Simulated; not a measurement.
# SrB6, r2SCAN: a self-consistent calculation at fixed positions

Program: an electronic-structure code (development build), plane waves with its own PAW datasets. The cell is strained, with displaced atoms. It was generated, and needn't be a real material.

## Input

Lengths are in Å, energies in eV and positions fractional. Keys for the starting density, mixing and convergence are left out.

```yaml
crystal:
  lattice:
    - [4.03234, 0.139973, -0.021025]
    - [0.139973, 4.178502, -0.062963]
    - [-0.021025, -0.062963, 4.222033]
  atoms:
    - { symbol: Sr, position: [0.020056, 0.97412, 0.966032] }
    - { symbol: B, position: [0.490347, 0.483842, 0.265839] }
    - { symbol: B, position: [0.533022, 0.440801, 0.812909] }
    - { symbol: B, position: [0.180409, 0.459257, 0.502747] }
    - { symbol: B, position: [0.79725, 0.512364, 0.469886] }
    - { symbol: B, position: [0.502099, 0.205375, 0.452276] }
    - { symbol: B, position: [0.494172, 0.754212, 0.542534] }
kpoints:
  mp_grid: { grid: [5, 4, 4], shift: [0.0, 0.5, 0.0] }
magnetization:
  spin_polarized: false
scf:
  occupations: { method: fermi_dirac }
  lower_state_search: "off"
hamiltonian:
  pseudopotentials: { kind: paw }
  xc: r2scan
basis:
  ecutwfc: 500
```

## Result

- Free energy: -4494.0617 eV per cell, -642.0088 eV per atom (its zero depends on the PAW datasets)
- Energy extrapolated to zero smearing: -4494.0576 eV per cell
- Valence electrons: 28
- k-points at the start of the run: 40
- Spin: not polarised

Electrons near each atom are the smooth valence density's integral over a sphere (radii in Å: Sr 1.40, B 1.15). The spheres may overlap, only waves up to 11 Å⁻¹ are summed, and the values aren't ionic charges.

| Atom | Electrons |
|---|---|
| Sr 1 | 8.09 |
| B 2 | 4.29 |
| B 3 | 3.20 |
| B 4 | 3.78 |
| B 5 | 4.03 |
| B 6 | 3.80 |
| B 7 | 3.69 |

Long-wave Fourier components of the smooth valence density, as its integral over the cell times exp(-iG·r), in electrons:

| h k l | d, Å | Re | Im |
|---|---|---|---|
| 0 0 1 | 4.221 | -1.31 | 0.77 |
| 0 1 0 | 4.170 | -1.16 | -0.21 |
| 1 0 0 | 4.025 | -0.46 | -0.44 |
| 0 1 -1 | 3.011 | 7.15 | -0.67 |
| 1 1 0 | 3.000 | 5.69 | 0.35 |
| 1 0 -1 | 2.926 | 5.59 | -1.60 |
| 0 1 1 | 2.924 | 5.73 | 2.07 |
| 1 0 1 | 2.900 | 5.64 | 0.67 |
| 1 -1 0 | 2.803 | 5.42 | -1.93 |
| 1 1 -1 | 2.478 | 4.74 | -0.33 |
| 1 1 1 | 2.414 | 5.23 | 1.07 |
| 1 -1 1 | 2.350 | 3.76 | -0.63 |
| 1 -1 -1 | 2.320 | 3.90 | -1.52 |
| 0 0 2 | 2.110 | 3.64 | 2.05 |

This state isn't known to be the ground state.
